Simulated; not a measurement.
# Sr2F2Cl2, r2SCAN: a self-consistent calculation at fixed positions

Program: an electronic-structure code (development build), plane waves with its own PAW datasets. The cell is strained, with displaced atoms. It was generated, and needn't be a real material.

## Input

Lengths are in Å, energies in eV and positions fractional. Keys for the starting density, mixing and convergence are left out.

```yaml
crystal:
  lattice:
    - [4.131083, -0.01194, 0.060368]
    - [-0.01194, 4.112155, -0.131392]
    - [0.101804, -0.221578, 7.1409]
  atoms:
    - { symbol: Sr, position: [0.255898, 0.232559, 0.195535] }
    - { symbol: Sr, position: [0.746918, 0.750401, 0.793044] }
    - { symbol: F, position: [0.746137, 0.260932, 0.995008] }
    - { symbol: F, position: [0.254521, 0.763736, 0.997927] }
    - { symbol: Cl, position: [0.240809, 0.233653, 0.636112] }
    - { symbol: Cl, position: [0.760237, 0.76069, 0.368966] }
kpoints:
  mp_grid: { grid: [4, 5, 3], shift: [0.0, 0.5, 0.5] }
magnetization:
  spin_polarized: false
scf:
  occupations: { method: gaussian, width: 0.0258 }
  lower_state_search: "off"
hamiltonian:
  pseudopotentials: { kind: paw }
  xc: r2scan
basis:
  ecutwfc: 500
```

## Result

- Free energy: -10912.4546 eV per cell, -1818.7424 eV per atom (its zero depends on the PAW datasets)
- Energy extrapolated to zero smearing: -10912.4546 eV per cell
- Valence electrons: 48
- k-points at the start of the run: 31
- Spin: not polarised

Electrons near each atom are the smooth valence density's integral over a sphere (radii in Å: Sr 1.40, F 0.96, Cl 1.28). The spheres may overlap, only waves up to 11 Å⁻¹ are summed, and the values aren't ionic charges.

| Atom | Electrons |
|---|---|
| Sr 1 | 8.00 |
| Sr 2 | 7.99 |
| F 3 | 6.75 |
| F 4 | 6.76 |
| Cl 5 | 6.27 |
| Cl 6 | 6.27 |

Long-wave Fourier components of the smooth valence density, as the integral over the cell of the density times exp(-iG·r), in electrons:

| h k l | d, Å | Re | Im |
|---|---|---|---|
| 0 0 1 | 7.128 | 10.2 | 0.62 |
| 1 0 0 | 4.130 | -0.07 | 0.00 |
| 0 1 0 | 4.106 | 1.64 | 0.04 |
| 0 1 -1 | 3.659 | 3.79 | -0.05 |
| 1 0 1 | 3.619 | -4.96 | -0.42 |
| 0 0 2 | 3.564 | 2.03 | -0.08 |
| 1 0 -1 | 3.530 | 3.33 | -0.54 |
| 0 1 1 | 3.465 | -3.98 | -0.90 |
| 1 -1 0 | 2.918 | 4.86 | -1.53 |
| 1 1 0 | 2.905 | -4.76 | -1.37 |
| 0 1 -2 | 2.779 | 10.6 | 0.24 |
| 1 -1 1 | 2.764 | -12.8 | -0.94 |
| 1 0 2 | 2.737 | -11.2 | -0.09 |
| 1 1 -1 | 2.714 | 11.5 | -0.99 |

This state isn't known to be the ground state.
